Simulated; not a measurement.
# HgSe2Y, PBE: a self-consistent calculation at fixed positions

Program: an electronic-structure code (development build), plane waves with its own PAW datasets. The system is an isolated atom, molecule or cluster in a periodic box.

## Input

Lengths are in Å, energies in eV and positions fractional. Keys for the starting density, mixing and convergence are left out.

```yaml
crystal:
  lattice:
    - [17.012116, 0.0, 0.0]
    - [0.0, 17.012116, 0.0]
    - [0.0, 0.0, 17.012116]
  atoms:
    - { symbol: Hg, position: [0.5, 0.5, 0.5] }
    - { symbol: Se, position: [0.5, 0.433461485, 0.370672739] }
    - { symbol: Se, position: [0.5, 0.433461485, 0.629327261] }
    - { symbol: "Y", position: [0.619148595, 0.542154169, 0.655150512] }
kpoints:
  mp_grid: { grid: [1, 1, 1], shift: [0.0, 0.0, 0.0] }
magnetization:
  spin_polarized: true
scf:
  occupations: { method: methfessel_paxton, width: 0.031 }
hamiltonian:
  pseudopotentials: { kind: paw }
  xc: pbe
basis:
  ecutwfc: 420
```

## Result

- Free energy: -28597.0418 eV per cell, -7149.2605 eV per atom (its zero depends on the PAW datasets)
- Energy extrapolated to zero smearing: -28597.0418 eV per cell
- Valence electrons: 63
- k-points at the start of the run: 1
- Spin: collinear
- Total spin moment of the cell: about -1.0 μB

Electrons near each atom are the smooth valence density's integral over a sphere (radii in Å: Hg 1.40, Se 1.40, Y 1.40). The spheres may overlap, only waves up to 11 Å⁻¹ are summed, and the values aren't ionic charges. The spin moments are the program's own, from other spheres that don't overlap.

| Atom | Electrons | Spin moment, μB |
|---|---|---|
| Hg 1 | 18.61 | -0.01 |
| Se 2 | 14.78 | -0.28 |
| Se 3 | 14.95 | 0.01 |
| Y 4 | 8.69 | -0.08 |

Long-wave Fourier components of the smooth valence density, as its integral over the cell times exp(-iG·r), in electrons:

| h k l | d, Å | Re | Im |
|---|---|---|---|
| 0 0 1 | 17.012 | -47.4 | 8.40 |
| 0 1 0 | 17.012 | -58.8 | -10.4 |
| 1 0 0 | 17.012 | -59.2 | 6.92 |
| 0 1 1 | 12.029 | 42.4 | -0.53 |
| 0 1 -1 | 12.029 | 46.6 | 15.2 |
| 1 0 1 | 12.029 | 39.5 | -9.86 |
| 1 0 -1 | 12.029 | 50.6 | 2.22 |
| 1 1 0 | 12.029 | 53.5 | 4.38 |
| 1 -1 0 | 12.029 | 56.9 | -17.4 |
| 1 1 1 | 9.822 | -34.7 | 0.27 |
| 1 1 -1 | 9.822 | -48.1 | -8.34 |
| 1 -1 1 | 9.822 | -39.6 | 18.2 |
| 1 -1 -1 | 9.822 | -46.9 | 4.16 |
| 0 0 2 | 8.506 | 13.5 | -8.70 |

This state isn't known to be the ground state.
